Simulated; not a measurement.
# YPd2Si2, a composed functional: a self-consistent calculation at fixed positions

Program: an electronic-structure code (development build), plane waves with its own PAW datasets. The cell matches entry 1539347 of the Crystallography Open Database, at 0.995 times its volume per atom.

## Input

Lengths are in Å, energies in eV and positions fractional. Keys for the starting density, mixing and convergence are left out.

```yaml
crystal:
  lattice:
    - [0.0, 4.118562, 0.0]
    - [4.118562, 0.0, 0.0]
    - [2.059281, 2.059281, -4.91332]
  atoms:
    - { symbol: "Y", position: [0.0, 0.0, 0.0] }
    - { symbol: Pd, position: [0.75, 0.25, 0.5] }
    - { symbol: Pd, position: [0.25, 0.75, 0.5] }
    - { symbol: Si, position: [0.375, 0.375, 0.25] }
    - { symbol: Si, position: [0.625, 0.625, 0.75] }
kpoints:
  mp_grid: { grid: [3, 3, 2], shift: [0, 0, 0] }
magnetization:
  spin_polarized: false
scf:
  occupations: { method: gaussian, width: 0.2967 }
hamiltonian:
  pseudopotentials: { kind: paw }
  xc:
    exchange: hjs_pbesol
    correlation: pbesol
    exx: { coeff: 0.172, omega: 0.209 }
basis:
  ecutwfc: 420
```

## Result

The hybrid ran on the mesh above. Its free energy and density were then corrected to a 5×5×4 mesh, by adding the change that a PBEsol run showed between the two meshes.

- Free energy: -18903.3141 eV per cell, -3780.6628 eV per atom (its zero depends on the PAW datasets)
- Valence electrons: 55
- k-points at the start of the run: 8
- Spin: not polarised

Electrons near each atom are the smooth valence density's integral over a sphere (radii in Å: Y 1.40, Pd 1.40, Si 1.40). The spheres may overlap, only waves up to 11 Å⁻¹ are summed, and the values aren't ionic charges.

| Atom | Electrons |
|---|---|
| Y 1 | 8.81 |
| Pd 2 | 17.72 |
| Pd 3 | 17.72 |
| Si 4 | 3.78 |
| Si 5 | 3.78 |

Long-wave Fourier components of the smooth valence density, as its integral over the cell times exp(-iG·r), in electrons:

| h k l | d, Å | Re | Im |
|---|---|---|---|
| 0 0 1 | 4.913 | -22.3 | 0.00 |
| 0 1 0 | 3.798 | 4.03 | 0.00 |
| 0 1 1 | 3.798 | 4.03 | 0.00 |
| 1 0 0 | 3.798 | 4.03 | 0.00 |
| 1 0 1 | 3.798 | 4.03 | 0.00 |
| 1 1 1 | 2.912 | -15.9 | 0.00 |
| 1 -1 0 | 2.912 | -15.9 | 0.00 |
| 0 1 2 | 2.564 | 5.06 | 0.00 |
| 0 1 -1 | 2.564 | 5.07 | 0.00 |
| 1 0 2 | 2.564 | 5.06 | 0.00 |
| 1 0 -1 | 2.564 | 5.07 | 0.00 |
| 1 1 0 | 2.505 | 23.8 | 0.00 |
| 1 1 2 | 2.505 | 23.8 | 0.00 |
| 1 -1 1 | 2.505 | 23.8 | 0.00 |

This state isn't known to be the ground state.
